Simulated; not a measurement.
# Pt3Al2, PBE: a self-consistent calculation at fixed positions

Program: an electronic-structure code (development build), plane waves with its own PAW datasets. The cell is a crystal's, with a point defect. It was generated, and needn't be a real material.

## Input

Lengths are in Å, energies in eV and positions fractional. Keys for the starting density, mixing and convergence are left out.

```yaml
crystal:
  lattice:
    - [5.506001, -0.085701, -0.039025]
    - [-2.82722, 4.98022, 0.142495]
    - [-0.027613, 0.100482, 4.020122]
  atoms:
    - { symbol: Pt, position: [0.486409, 0.012462, 0.527294] }
    - { symbol: Pt, position: [0.461384, 0.494404, 0.500659] }
    - { symbol: Pt, position: [0.016896, 0.500448, 0.516839] }
    - { symbol: Al, position: [0.315343, 0.667249, 0.018267] }
    - { symbol: Al, position: [0.657317, 0.350386, 0.95237] }
kpoints:
  mp_grid: { grid: [4, 4, 5], shift: [0.0, 0.0, 0.0] }
magnetization:
  spin_polarized: false
scf:
  occupations: { method: methfessel_paxton, width: 0.0199 }
  lower_state_search: "off"
hamiltonian:
  pseudopotentials: { kind: paw }
  xc: pbe
basis:
  ecutwfc: 420
```

## Result

- Free energy: -38645.6488 eV per cell, -7729.1298 eV per atom (its zero depends on the PAW datasets)
- Energy extrapolated to zero smearing: -38645.6489 eV per cell
- Valence electrons: 60
- k-points at the start of the run: 42
- Spin: not polarised

Electrons near each atom are the smooth valence density's integral over a sphere (radii in Å: Pt 1.40, Al 1.40). The spheres may overlap, only waves up to 11 Å⁻¹ are summed, and the values aren't ionic charges.

| Atom | Electrons |
|---|---|
| Pt 1 | 17.00 |
| Pt 2 | 17.15 |
| Pt 3 | 17.21 |
| Al 4 | 2.46 |
| Al 5 | 2.35 |

Long-wave Fourier components of the smooth valence density, as its integral over the cell times exp(-iG·r), in electrons:

| h k l | d, Å | Re | Im |
|---|---|---|---|
| 0 1 0 | 4.931 | -16.4 | -1.52 |
| 1 -1 0 | 4.869 | -16.1 | 1.94 |
| 1 0 0 | 4.746 | -15.5 | -6.39 |
| 0 0 1 | 4.016 | -37.9 | 4.06 |
| 0 1 1 | 3.192 | 11.3 | 1.91 |
| 1 -1 -1 | 3.154 | 10.1 | 1.43 |
| 1 0 1 | 3.085 | 10.3 | 3.83 |
| 1 0 -1 | 3.046 | 10.0 | 5.51 |
| 1 -1 1 | 3.045 | 10.7 | -4.70 |
| 0 1 -1 | 3.041 | 10.2 | 0.61 |
| 1 -2 0 | 2.860 | -9.18 | -5.18 |
| 1 1 0 | 2.786 | -9.70 | 3.89 |
| 2 -1 0 | 2.752 | -8.42 | 0.36 |
| 0 2 0 | 2.466 | 26.1 | -0.86 |

This state isn't known to be the ground state.
